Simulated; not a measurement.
# RbSi2Ho2, r2SCAN: a self-consistent calculation at fixed positions

Program: an electronic-structure code (development build), plane waves with its own PAW datasets. The cell is a crystal's, with a point defect. It was generated, and needn't be a real material.

## Input

Lengths are in Å, energies in eV and positions fractional. Keys for the starting density, mixing and convergence are left out.

```yaml
crystal:
  lattice:
    - [4.888916, 0.006809, 0.007315]
    - [-2.438562, 4.232736, -0.007736]
    - [0.013005, -0.008373, 8.68731]
  atoms:
    - { symbol: Rb, position: [0.328256, 0.675692, 0.253522] }
    - { symbol: Si, position: [0.343222, 0.653937, 0.756098] }
    - { symbol: Si, position: [0.657396, 0.332371, 0.238351] }
    - { symbol: Ho, position: [0.003551, 0.004743, 0.998543] }
    - { symbol: Ho, position: [0.969181, 0.998865, 0.4965] }
kpoints:
  mp_grid: { grid: [4, 4, 2], shift: [0.0, 0.0, 0.0] }
magnetization:
  spin_polarized: false
scf:
  occupations: { method: fermi_dirac }
  lower_state_search: standard
hamiltonian:
  pseudopotentials: { kind: paw }
  xc: r2scan
basis:
  ecutwfc: 500
```

## Result

- Free energy: -27208.8470 eV per cell, -5441.7694 eV per atom (its zero depends on the PAW datasets)
- Energy extrapolated to zero smearing: -27208.4111 eV per cell
- Valence electrons: 59
- k-points at the start of the run: 20
- Spin: not polarised

Electrons near each atom are the smooth valence density's integral over a sphere (radii in Å: Rb 1.40, Si 1.40, Ho 1.40). The spheres may overlap, only waves up to 11 Å⁻¹ are summed, and the values aren't ionic charges.

| Atom | Electrons |
|---|---|
| Rb 1 | 7.66 |
| Si 2 | 2.77 |
| Si 3 | 3.09 |
| Ho 4 | 18.71 |
| Ho 5 | 18.71 |

Long-wave Fourier components of the smooth valence density, as its integral over the cell times exp(-iG·r), in electrons:

| h k l | d, Å | Re | Im |
|---|---|---|---|
| 0 0 1 | 8.687 | 0.23 | -8.24 |
| 0 0 2 | 4.344 | 22.2 | 1.12 |
| 1 0 0 | 4.240 | 27.0 | -2.19 |
| 0 1 0 | 4.236 | 27.5 | 4.54 |
| 1 -1 0 | 4.229 | 27.0 | 7.84 |
| 1 0 1 | 3.812 | -1.31 | -0.90 |
| 0 1 -1 | 3.811 | -1.68 | -2.77 |
| 1 -1 1 | 3.808 | 1.31 | 0.05 |
| 1 0 -1 | 3.808 | 1.80 | -5.45 |
| 0 1 1 | 3.805 | 1.59 | 1.29 |
| 1 -1 -1 | 3.797 | -0.81 | -5.86 |
| 1 0 2 | 3.036 | 30.3 | 6.73 |
| 0 1 -2 | 3.036 | 30.5 | -4.70 |
| 1 -1 2 | 3.036 | 29.8 | -0.01 |

This state isn't known to be the ground state.
